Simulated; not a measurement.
# MnAs, PBE +U: a self-consistent calculation at fixed positions

Program: an electronic-structure code (development build), plane waves with its own PAW datasets. The cell is a known structure type with other elements put in, at an estimated volume. It was generated, and needn't be a real material.

## Input

Lengths are in Å, energies in eV and positions fractional. Keys for the starting density, mixing and convergence are left out.

```yaml
crystal:
  lattice:
    - [0.0, 2.64847081, 2.64847081]
    - [2.64847081, 0.0, 2.64847081]
    - [2.64847081, 2.64847081, 0.0]
  atoms:
    - { symbol: Mn, position: [0.0, 0.0, 0.0], spin: 4.0 }
    - { symbol: As, position: [0.5, 0.5, 0.5] }
kpoints:
  mp_grid: { grid: [6, 6, 6], shift: [0.0, 0.0, 0.0] }
magnetization:
  spin_polarized: true
scf:
  occupations: { method: fermi_dirac }
hamiltonian:
  pseudopotentials: { kind: paw }
  xc: pbe
  hubbard:
    projectors: all-electron-ortho-atomic
    sites: [{ species: Mn, l: d, u_eff: 2.44 }]
basis:
  ecutwfc: 420
```

## Result

- Free energy: -8754.1712 eV per cell, -4377.0856 eV per atom (its zero depends on the PAW datasets)
- Energy extrapolated to zero smearing: -8754.1625 eV per cell
- Valence electrons: 30
- k-points at the start of the run: 16
- Spin: collinear
- Total spin moment of the cell: about 4.0 μB

Electrons near each atom are the smooth valence density's integral over a sphere (radii in Å: Mn 1.40, As 1.40). The spheres may overlap, only waves up to 11 Å⁻¹ are summed, and the values aren't ionic charges. The spin moments are the program's own, from other spheres that don't overlap.

| Atom | Electrons | Spin moment, μB |
|---|---|---|
| Mn 1 | 14.09 | 4.09 |
| As 2 | 14.18 | -0.23 |

Eigenvalues of the Hubbard occupation matrices (spin up; spin down):

- Mn 1 3d: 0.93 0.93 0.99 0.99 0.99; 0.05 0.05 0.05 0.22 0.22

Long-wave Fourier components of the smooth valence density, as its integral over the cell times exp(-iG·r), in electrons:

| h k l | d, Å | Re | Im |
|---|---|---|---|
| 0 0 1 | 3.058 | 0.22 | 0.00 |
| 0 1 0 | 3.058 | 0.22 | 0.00 |
| 1 0 0 | 3.058 | 0.22 | 0.00 |
| 1 1 1 | 3.058 | 0.22 | 0.00 |
| 0 1 1 | 2.648 | 18.7 | 0.00 |
| 1 0 1 | 2.648 | 18.7 | 0.00 |
| 1 1 0 | 2.648 | 18.7 | 0.00 |
| 0 1 -1 | 1.873 | 13.7 | 0.00 |
| 1 0 -1 | 1.873 | 13.7 | 0.00 |
| 1 1 2 | 1.873 | 13.7 | 0.00 |
| 1 2 1 | 1.873 | 13.7 | 0.00 |
| 1 -1 0 | 1.873 | 13.7 | 0.00 |
| 2 1 1 | 1.873 | 13.7 | 0.00 |
| 0 1 2 | 1.597 | 0.29 | 0.00 |

This state isn't known to be the ground state.
